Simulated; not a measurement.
# Br8PdGa2, PBE: a self-consistent calculation at fixed positions

Program: an electronic-structure code (development build), plane waves with its own PAW datasets. The cell is strained, with displaced atoms. It was generated, and needn't be a real material.

## Input

Lengths are in Å, energies in eV and positions fractional. Keys for the starting density, mixing and convergence are left out.

```yaml
crystal:
  lattice:
    - [6.363212, 4.021189, 0.011155]
    - [6.35441, -4.00738, -0.012706]
    - [0.565314, -0.020639, -7.136297]
  atoms:
    - { symbol: Br, position: [0.317222, 0.879787, 0.839962] }
    - { symbol: Br, position: [0.098878, 0.675328, 0.123775] }
    - { symbol: Br, position: [0.648206, 0.147717, 0.154763] }
    - { symbol: Br, position: [0.855282, 0.335277, 0.851359] }
    - { symbol: Br, position: [0.387897, 0.3911, 0.715318] }
    - { symbol: Br, position: [0.592061, 0.602739, 0.274298] }
    - { symbol: Pd, position: [0.02229, 0.986735, 0.001287] }
    - { symbol: Br, position: [0.152524, 0.149101, 0.374649] }
    - { symbol: Br, position: [0.837769, 0.793864, 0.66525] }
    - { symbol: Ga, position: [0.235024, 0.211515, 0.709863] }
    - { symbol: Ga, position: [0.77866, 0.807403, 0.28888] }
kpoints:
  mp_grid: { grid: [3, 3, 3], shift: [0.0, 0.5, 0.0] }
magnetization:
  spin_polarized: false
scf:
  occupations: { method: fermi_dirac }
  lower_state_search: "off"
hamiltonian:
  pseudopotentials: { kind: paw }
  xc: pbe
basis:
  ecutwfc: 420
```

## Result

- Free energy: -36809.5023 eV per cell, -3346.3184 eV per atom (its zero depends on the PAW datasets)
- Energy extrapolated to zero smearing: -36809.4991 eV per cell
- Valence electrons: 100
- k-points at the start of the run: 14
- Spin: not polarised

Electrons near each atom are the smooth valence density's integral over a sphere (radii in Å: Br 1.40, Pd 1.40, Ga 1.40). The spheres may overlap, only waves up to 11 Å⁻¹ are summed, and the values aren't ionic charges.

| Atom | Electrons |
|---|---|
| Br 1 | 6.20 |
| Br 2 | 6.20 |
| Br 3 | 6.00 |
| Br 4 | 5.99 |
| Br 5 | 6.19 |
| Br 6 | 6.00 |
| Pd 7 | 17.43 |
| Br 8 | 5.99 |
| Br 9 | 5.95 |
| Ga 10 | 12.07 |
| Ga 11 | 11.79 |

Long-wave Fourier components of the smooth valence density, as its integral over the cell times exp(-iG·r), in electrons:

| h k l | d, Å | Re | Im |
|---|---|---|---|
| 0 0 1 | 7.136 | 15.2 | 1.36 |
| 1 0 0 | 6.791 | 19.0 | -2.14 |
| 0 1 0 | 6.775 | 21.2 | 1.18 |
| 1 1 0 | 6.339 | -1.15 | 0.49 |
| 0 1 1 | 5.034 | 32.3 | 0.33 |
| 1 0 1 | 5.014 | 36.3 | -0.69 |
| 1 1 1 | 4.937 | 33.1 | -1.75 |
| 1 0 -1 | 4.830 | -7.81 | -0.93 |
| 0 1 -1 | 4.801 | -6.97 | 4.13 |
| 1 1 -1 | 4.563 | 17.1 | 3.07 |
| 1 -1 0 | 4.014 | 34.4 | -6.66 |
| 2 1 0 | 3.744 | -3.24 | -1.79 |
| 1 2 0 | 3.735 | -4.27 | -1.07 |
| 0 0 2 | 3.568 | -16.6 | -0.60 |

This state isn't known to be the ground state.
